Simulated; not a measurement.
# Ga2Cd2Br2S4, r2SCAN: a self-consistent calculation at fixed positions

Program: an electronic-structure code (development build), plane waves with its own PAW datasets. The cell is a known structure type with other elements put in, at an estimated volume. It was generated, and needn't be a real material.

## Input

Lengths are in Å, energies in eV and positions fractional. Keys for the starting density, mixing and convergence are left out.

```yaml
crystal:
  lattice:
    - [0.0, 3.840547, 0.0]
    - [6.320147, -1.920274, 0.0]
    - [0.182844, 0.0, -9.43693]
  atoms:
    - { symbol: Ga, position: [0.28673, 0.57346, 0.31185] }
    - { symbol: Ga, position: [0.71327, 0.42654, 0.68815] }
    - { symbol: Cd, position: [0.0, 0.0, 0.0] }
    - { symbol: Cd, position: [0.0, 0.0, 0.5] }
    - { symbol: Br, position: [0.36487, 0.72974, 0.92411] }
    - { symbol: Br, position: [0.63513, 0.27026, 0.07589] }
    - { symbol: S, position: [0.35424, 0.70848, 0.54971] }
    - { symbol: S, position: [0.64576, 0.29152, 0.45029] }
    - { symbol: S, position: [0.91539, 0.83078, 0.25877] }
    - { symbol: S, position: [0.08461, 0.16922, 0.74123] }
kpoints:
  mp_grid: { grid: [5, 3, 2], shift: [0.5, 0.0, 0.0] }
magnetization:
  spin_polarized: false
scf:
  occupations: { method: gaussian, width: 0.2209 }
  lower_state_search: "off"
hamiltonian:
  pseudopotentials: { kind: paw }
  xc: r2scan
basis:
  ecutwfc: 500
```

## Result

- Free energy: -33330.6668 eV per cell, -3333.0667 eV per atom (its zero depends on the PAW datasets)
- Energy extrapolated to zero smearing: -33330.6510 eV per cell
- Valence electrons: 104
- k-points at the start of the run: 16
- Spin: not polarised

Electrons near each atom are the smooth valence density's integral over a sphere (radii in Å: Ga 1.40, Cd 1.40, Br 1.40, S 1.32). The spheres may overlap, only waves up to 11 Å⁻¹ are summed, and the values aren't ionic charges.

| Atom | Electrons |
|---|---|
| Ga 1 | 11.62 |
| Ga 2 | 11.62 |
| Cd 3 | 18.70 |
| Cd 4 | 18.74 |
| Br 5 | 6.13 |
| Br 6 | 6.13 |
| S 7 | 5.27 |
| S 8 | 5.27 |
| S 9 | 5.27 |
| S 10 | 5.27 |

Long-wave Fourier components of the smooth valence density, as its integral over the cell times exp(-iG·r), in electrons:

| h k l | d, Å | Re | Im |
|---|---|---|---|
| 0 0 1 | 9.437 | -9.07 | 0.00 |
| 0 1 0 | 6.319 | 15.9 | 0.00 |
| 0 1 1 | 5.298 | 18.1 | 0.00 |
| 0 1 -1 | 5.204 | -1.26 | 0.00 |
| 0 0 2 | 4.718 | 22.2 | 0.00 |
| 0 1 2 | 3.816 | 28.2 | 0.00 |
| 0 1 -2 | 3.746 | 46.8 | 0.00 |
| 1 -1 0 | 3.675 | 22.1 | 0.00 |
| 1 0 0 | 3.675 | 22.1 | 0.00 |
| 1 -1 -1 | 3.431 | -8.99 | 0.00 |
| 1 0 1 | 3.431 | -8.99 | 0.00 |
| 1 0 -1 | 3.418 | 10.7 | 0.00 |
| 1 -1 1 | 3.418 | 10.7 | 0.00 |
| 0 2 0 | 3.159 | 24.6 | 0.00 |

This state isn't known to be the ground state.
